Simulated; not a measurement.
# Si2Os2Ho, r2SCAN: a self-consistent calculation at fixed positions

Program: an electronic-structure code (development build), plane waves with its own PAW datasets. The cell is strained, with displaced atoms. It was generated, and needn't be a real material.

## Input

Lengths are in Å, energies in eV and positions fractional. Keys for the starting density, mixing and convergence are left out.

```yaml
crystal:
  lattice:
    - [0.000278, 4.044242, 0.000664]
    - [4.039857, 0.000278, 0.001149]
    - [2.018722, 2.021483, -4.739681]
  atoms:
    - { symbol: Si, position: [0.360036, 0.405969, 0.227983] }
    - { symbol: Si, position: [0.62828, 0.629823, 0.783087] }
    - { symbol: Os, position: [0.709671, 0.228318, 0.555409] }
    - { symbol: Os, position: [0.203695, 0.726334, 0.497796] }
    - { symbol: Ho, position: [0.067728, 0.003965, 0.998875] }
kpoints:
  mp_grid: { grid: [5, 5, 4], shift: [0.0, 0.5, 0.0] }
magnetization:
  spin_polarized: true
scf:
  occupations: { method: fermi_dirac, width: 0.0525 }
hamiltonian:
  pseudopotentials: { kind: paw }
  xc: r2scan
basis:
  ecutwfc: 500
```

## Result

- Free energy: -35407.0068 eV per cell, -7081.4014 eV per atom (its zero depends on the PAW datasets)
- Energy extrapolated to zero smearing: -35406.9926 eV per cell
- Valence electrons: 61
- k-points at the start of the run: 51
- Spin: collinear
- Total spin moment of the cell: about 4.0 μB

Electrons near each atom are the smooth valence density's integral over a sphere (radii in Å: Si 1.40, Os 1.40, Ho 1.40). The spheres may overlap, only waves up to 11 Å⁻¹ are summed, and the values aren't ionic charges. The spin moments are the program's own, from other spheres that don't overlap.

| Atom | Electrons | Spin moment, μB |
|---|---|---|
| Si 1 | 4.29 | 0.00 |
| Si 2 | 4.72 | 0.00 |
| Os 3 | 15.31 | 0.01 |
| Os 4 | 15.33 | 0.01 |
| Ho 5 | 19.00 | 3.97 |

Long-wave Fourier components of the smooth valence density, as its integral over the cell times exp(-iG·r), in electrons:

| h k l | d, Å | Re | Im |
|---|---|---|---|
| 0 0 1 | 4.741 | -6.66 | 4.28 |
| 1 0 0 | 3.720 | 11.9 | -6.35 |
| 1 0 1 | 3.720 | 6.52 | -6.76 |
| 0 1 0 | 3.717 | 12.5 | -0.08 |
| 0 1 1 | 3.716 | 16.7 | 0.03 |
| 1 1 1 | 2.858 | -2.85 | -10.1 |
| 1 -1 0 | 2.858 | -3.41 | -7.03 |
| 1 0 -1 | 2.491 | 13.3 | -3.78 |
| 0 1 -1 | 2.490 | 9.66 | -1.21 |
| 1 0 2 | 2.490 | 16.5 | -4.99 |
| 0 1 2 | 2.489 | 6.88 | 0.76 |
| 1 1 0 | 2.449 | 23.3 | 0.83 |
| 1 -1 1 | 2.448 | 24.8 | -4.85 |
| 1 -1 -1 | 2.447 | 23.8 | -0.42 |

This state isn't known to be the ground state. An open f shell has many self-consistent states, and a run often ends in a higher one.
